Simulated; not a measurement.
# WCl6, PBE: a self-consistent calculation at fixed positions

Program: an electronic-structure code (development build), plane waves with its own PAW datasets. The cell is strained, with displaced atoms. It was generated, and needn't be a real material.

## Input

Lengths are in Å, energies in eV and positions fractional. Keys for the starting density, mixing and convergence are left out.

```yaml
crystal:
  lattice:
    - [3.046432, 5.27567, -0.005008]
    - [-3.035841, 5.269556, -0.000113]
    - [-3.043842, 1.751777, 5.561869]
  atoms:
    - { symbol: W, position: [0.991895, 0.004731, 0.000334] }
    - { symbol: Cl, position: [0.390236, 0.846065, 0.241009] }
    - { symbol: Cl, position: [0.79378, 0.140913, 0.243383] }
    - { symbol: Cl, position: [0.08483, 0.529743, 0.239819] }
    - { symbol: Cl, position: [0.585724, 0.183417, 0.751186] }
    - { symbol: Cl, position: [0.223985, 0.850716, 0.755874] }
    - { symbol: Cl, position: [0.921486, 0.446443, 0.739727] }
kpoints:
  mp_grid: { grid: [4, 4, 3], shift: [0.0, 0.0, 0.5] }
magnetization:
  spin_polarized: false
scf:
  occupations: { method: fermi_dirac }
  lower_state_search: "off"
hamiltonian:
  pseudopotentials: { kind: paw }
  xc: pbe
basis:
  ecutwfc: 420
```

## Result

- Free energy: -16867.5048 eV per cell, -2409.6435 eV per atom (its zero depends on the PAW datasets)
- Energy extrapolated to zero smearing: -16867.5045 eV per cell
- Valence electrons: 56
- k-points at the start of the run: 26
- Spin: not polarised

Electrons near each atom are the smooth valence density's integral over a sphere (radii in Å: W 1.40, Cl 1.28). The spheres may overlap, only waves up to 11 Å⁻¹ are summed, and the values aren't ionic charges.

| Atom | Electrons |
|---|---|
| W 1 | 12.53 |
| Cl 2 | 6.20 |
| Cl 3 | 6.26 |
| Cl 4 | 6.22 |
| Cl 5 | 6.19 |
| Cl 6 | 6.21 |
| Cl 7 | 6.27 |

Long-wave Fourier components of the smooth valence density, as its integral over the cell times exp(-iG·r), in electrons:

| h k l | d, Å | Re | Im |
|---|---|---|---|
| 0 0 1 | 5.560 | 12.0 | 0.03 |
| 1 1 0 | 5.029 | 13.8 | -0.53 |
| 1 0 0 | 5.025 | 13.5 | -0.53 |
| 0 1 1 | 5.021 | 14.7 | -0.79 |
| 1 0 -1 | 4.461 | 10.6 | 0.98 |
| 1 1 1 | 4.455 | 11.5 | 0.89 |
| 0 1 0 | 4.450 | 11.3 | -1.28 |
| 1 1 -1 | 3.272 | 6.98 | -0.03 |
| 0 1 2 | 3.270 | 6.44 | 1.14 |
| 1 0 1 | 3.268 | 6.84 | -0.67 |
| 2 1 0 | 3.046 | -0.93 | 0.28 |
| 1 -1 -1 | 3.041 | -3.30 | 0.94 |
| 1 2 1 | 3.041 | -4.23 | -1.08 |
| 1 0 -2 | 2.822 | 4.57 | 1.45 |

This state isn't known to be the ground state.
